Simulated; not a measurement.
# YTe, r2SCAN: a self-consistent calculation at fixed positions

Program: an electronic-structure code (development build), plane waves with its own PAW datasets. The cell is a known structure type with other elements put in, then strained and with its atoms displaced. It was generated, and needn't be a real material.

## Input

Lengths are in Å, energies in eV and positions fractional. Keys for the starting density, mixing and convergence are left out.

```yaml
crystal:
  lattice:
    - [-0.006478, 3.002253, 2.998769]
    - [3.064661, -0.040244, 3.032535]
    - [3.05441, 3.025769, -0.029993]
  atoms:
    - { symbol: "Y", position: [0.972041, 0.021933, 0.008076] }
    - { symbol: Te, position: [0.44458, 0.485343, 0.51278] }
kpoints:
  mp_grid: { grid: [5, 5, 5], shift: [0.0, 0.5, 0.5] }
magnetization:
  spin_polarized: false
scf:
  occupations: { method: fermi_dirac }
  lower_state_search: "off"
hamiltonian:
  pseudopotentials: { kind: paw }
  xc: r2scan
basis:
  ecutwfc: 500
```

## Result

- Free energy: -10857.4210 eV per cell, -5428.7105 eV per atom (its zero depends on the PAW datasets)
- Energy extrapolated to zero smearing: -10857.3996 eV per cell
- Valence electrons: 27
- k-points at the start of the run: 63
- Spin: not polarised

Electrons near each atom are the smooth valence density's integral over a sphere (radii in Å: Y 1.40, Te 1.40). The spheres may overlap, only waves up to 11 Å⁻¹ are summed, and the values aren't ionic charges.

| Atom | Electrons |
|---|---|
| Y 1 | 8.91 |
| Te 2 | 14.37 |

Long-wave Fourier components of the smooth valence density, as its integral over the cell times exp(-iG·r), in electrons:

| h k l | d, Å | Re | Im |
|---|---|---|---|
| 0 1 0 | 3.546 | -4.58 | -1.87 |
| 0 0 1 | 3.530 | -4.54 | 0.55 |
| 1 0 0 | 3.493 | -4.00 | -2.59 |
| 1 1 1 | 3.483 | -3.84 | -3.86 |
| 0 1 1 | 3.063 | 14.8 | -0.90 |
| 1 0 1 | 3.034 | 14.4 | 3.16 |
| 1 1 0 | 3.030 | 13.8 | 4.22 |
| 0 1 -1 | 2.167 | 9.80 | 0.86 |
| 1 -1 0 | 2.161 | 9.52 | 2.69 |
| 1 2 1 | 2.155 | 9.15 | 2.40 |
| 1 0 -1 | 2.153 | 9.14 | 3.46 |
| 1 1 2 | 2.149 | 9.57 | 1.61 |
| 2 1 1 | 2.122 | 8.03 | 4.73 |
| 0 2 1 | 1.850 | -2.97 | -1.33 |

This state isn't known to be the ground state.
